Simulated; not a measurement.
# W4C4, r2SCAN: a self-consistent calculation at fixed positions

Program: an electronic-structure code (development build), plane waves with its own PAW datasets. The cell is strained, with displaced atoms. It was generated, and needn't be a real material.

## Input

Lengths are in Å, energies in eV and positions fractional. Keys for the starting density, mixing and convergence are left out.

```yaml
crystal:
  lattice:
    - [1.45601, 2.476168, -2.765887]
    - [-1.492388, 2.591478, 2.849553]
    - [4.369749, 2.549472, 2.831801]
  atoms:
    - { symbol: W, position: [0.030523, 0.03435, 0.998937] }
    - { symbol: W, position: [0.001621, 0.470169, 0.517169] }
    - { symbol: W, position: [0.528128, 0.769789, 0.711314] }
    - { symbol: W, position: [0.491782, 0.236233, 0.236656] }
    - { symbol: C, position: [0.930131, 0.073161, 0.381421] }
    - { symbol: C, position: [0.413285, 0.298862, 0.623243] }
    - { symbol: C, position: [0.960162, 0.561133, 0.881042] }
    - { symbol: C, position: [0.393777, 0.774491, 0.129555] }
kpoints:
  mp_grid: { grid: [5, 5, 4], shift: [0.5, 0.0, 0.5] }
magnetization:
  spin_polarized: false
scf:
  occupations: { method: cold, width: 0.0781 }
  lower_state_search: "off"
hamiltonian:
  pseudopotentials: { kind: paw }
  xc: r2scan
basis:
  ecutwfc: 500
```

## Result

- Free energy: -42595.0427 eV per cell, -5324.3803 eV per atom (its zero depends on the PAW datasets)
- Energy extrapolated to zero smearing: -42595.0427 eV per cell
- Valence electrons: 72
- k-points at the start of the run: 50
- Spin: not polarised

Electrons near each atom are the smooth valence density's integral over a sphere (radii in Å: W 1.40, C 1.06). The spheres may overlap, only waves up to 11 Å⁻¹ are summed, and the values aren't ionic charges.

| Atom | Electrons |
|---|---|
| W 1 | 13.02 |
| W 2 | 13.16 |
| W 3 | 13.08 |
| W 4 | 12.98 |
| C 5 | 4.30 |
| C 6 | 4.20 |
| C 7 | 4.07 |
| C 8 | 4.02 |

Long-wave Fourier components of the smooth valence density, as its integral over the cell times exp(-iG·r), in electrons:

| h k l | d, Å | Re | Im |
|---|---|---|---|
| 0 0 1 | 5.182 | -1.77 | 0.90 |
| 0 1 1 | 3.821 | -0.57 | -2.70 |
| 1 0 0 | 3.697 | 0.68 | -2.05 |
| 0 1 0 | 3.683 | 1.33 | -3.76 |
| 1 0 1 | 3.581 | -0.29 | -1.11 |
| 1 -1 0 | 3.159 | -0.14 | 2.30 |
| 1 -1 -1 | 2.802 | 17.9 | -3.71 |
| 0 1 2 | 2.695 | 0.74 | -0.83 |
| 1 0 -1 | 2.646 | 2.45 | -2.87 |
| 1 -1 1 | 2.603 | -0.55 | -3.13 |
| 0 0 2 | 2.591 | 0.94 | -5.12 |
| 0 1 -1 | 2.553 | 19.4 | 5.10 |
| 1 1 1 | 2.533 | 18.2 | -6.72 |
| 1 0 2 | 2.521 | 19.6 | 7.51 |

This state isn't known to be the ground state.
